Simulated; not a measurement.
# B12AlAs, PBE: a self-consistent calculation at fixed positions

Program: an electronic-structure code (development build), plane waves with its own PAW datasets. The cell is a crystal's, with a point defect. It was generated, and needn't be a real material.

## Input

Lengths are in Å, energies in eV and positions fractional. Keys for the starting density, mixing and convergence are left out.

```yaml
crystal:
  lattice:
    - [-0.016151, 3.961756, 3.921044]
    - [3.943438, 0.007103, 3.89779]
    - [3.955081, 3.950144, -0.00454]
  atoms:
    - { symbol: B, position: [0.498277, 0.496567, 0.846786] }
    - { symbol: B, position: [0.816686, 0.167147, 0.507672] }
    - { symbol: B, position: [0.503203, 0.503305, 0.16106] }
    - { symbol: B, position: [0.158108, 0.845182, 0.49397] }
    - { symbol: B, position: [0.842476, 0.50866, 0.500956] }
    - { symbol: B, position: [0.494277, 0.839294, 0.165408] }
    - { symbol: B, position: [0.16437, 0.484506, 0.505609] }
    - { symbol: B, position: [0.504381, 0.171184, 0.836249] }
    - { symbol: B, position: [0.845233, 0.500906, 0.164739] }
    - { symbol: B, position: [0.492807, 0.83915, 0.497398] }
    - { symbol: B, position: [0.161763, 0.498604, 0.830766] }
    - { symbol: B, position: [0.490847, 0.161843, 0.503123] }
    - { symbol: Al, position: [0.992073, 0.998326, 0.005159] }
    - { symbol: As, position: [0.263451, 0.22953, 0.219256] }
kpoints:
  mp_grid: { grid: [4, 4, 4], shift: [0.0, 0.0, 0.0] }
magnetization:
  spin_polarized: false
scf:
  occupations: { method: fermi_dirac }
  lower_state_search: "off"
hamiltonian:
  pseudopotentials: { kind: paw }
  xc: pbe
basis:
  ecutwfc: 420
```

## Result

- Free energy: -7253.0589 eV per cell, -518.0756 eV per atom (its zero depends on the PAW datasets)
- Energy extrapolated to zero smearing: -7252.9987 eV per cell
- Valence electrons: 54
- k-points at the start of the run: 36
- Spin: not polarised

Electrons near each atom are the smooth valence density's integral over a sphere (radii in Å: B 1.15, Al 1.40, As 1.40). The spheres may overlap, only waves up to 11 Å⁻¹ are summed, and the values aren't ionic charges.

| Atom | Electrons |
|---|---|
| B 1 | 3.23 |
| B 2 | 3.16 |
| B 3 | 3.13 |
| B 4 | 3.20 |
| B 5 | 3.10 |
| B 6 | 3.32 |
| B 7 | 3.20 |
| B 8 | 3.38 |
| B 9 | 3.15 |
| B 10 | 3.21 |
| B 11 | 3.21 |
| B 12 | 3.18 |
| Al 13 | 1.77 |
| As 14 | 15.37 |

Long-wave Fourier components of the smooth valence density, as its integral over the cell times exp(-iG·r), in electrons:

| h k l | d, Å | Re | Im |
|---|---|---|---|
| 1 0 0 | 4.570 | -5.72 | -12.3 |
| 0 0 1 | 4.552 | -2.32 | -12.0 |
| 1 1 1 | 4.545 | -7.22 | 11.9 |
| 0 1 0 | 4.534 | -3.05 | -12.4 |
| 0 1 1 | 3.957 | -10.1 | -3.71 |
| 1 0 1 | 3.952 | -10.9 | -1.06 |
| 1 1 0 | 3.912 | -11.1 | -0.30 |
| 1 -1 0 | 2.798 | 5.78 | -2.19 |
| 1 1 2 | 2.795 | 5.28 | 4.18 |
| 1 0 -1 | 2.792 | 5.79 | -2.54 |
| 2 1 1 | 2.787 | 6.15 | 1.22 |
| 0 1 -1 | 2.774 | 5.63 | -0.42 |
| 1 2 1 | 2.772 | 5.20 | 3.49 |
| 1 -1 -1 | 2.390 | 6.04 | 7.75 |

This state isn't known to be the ground state.
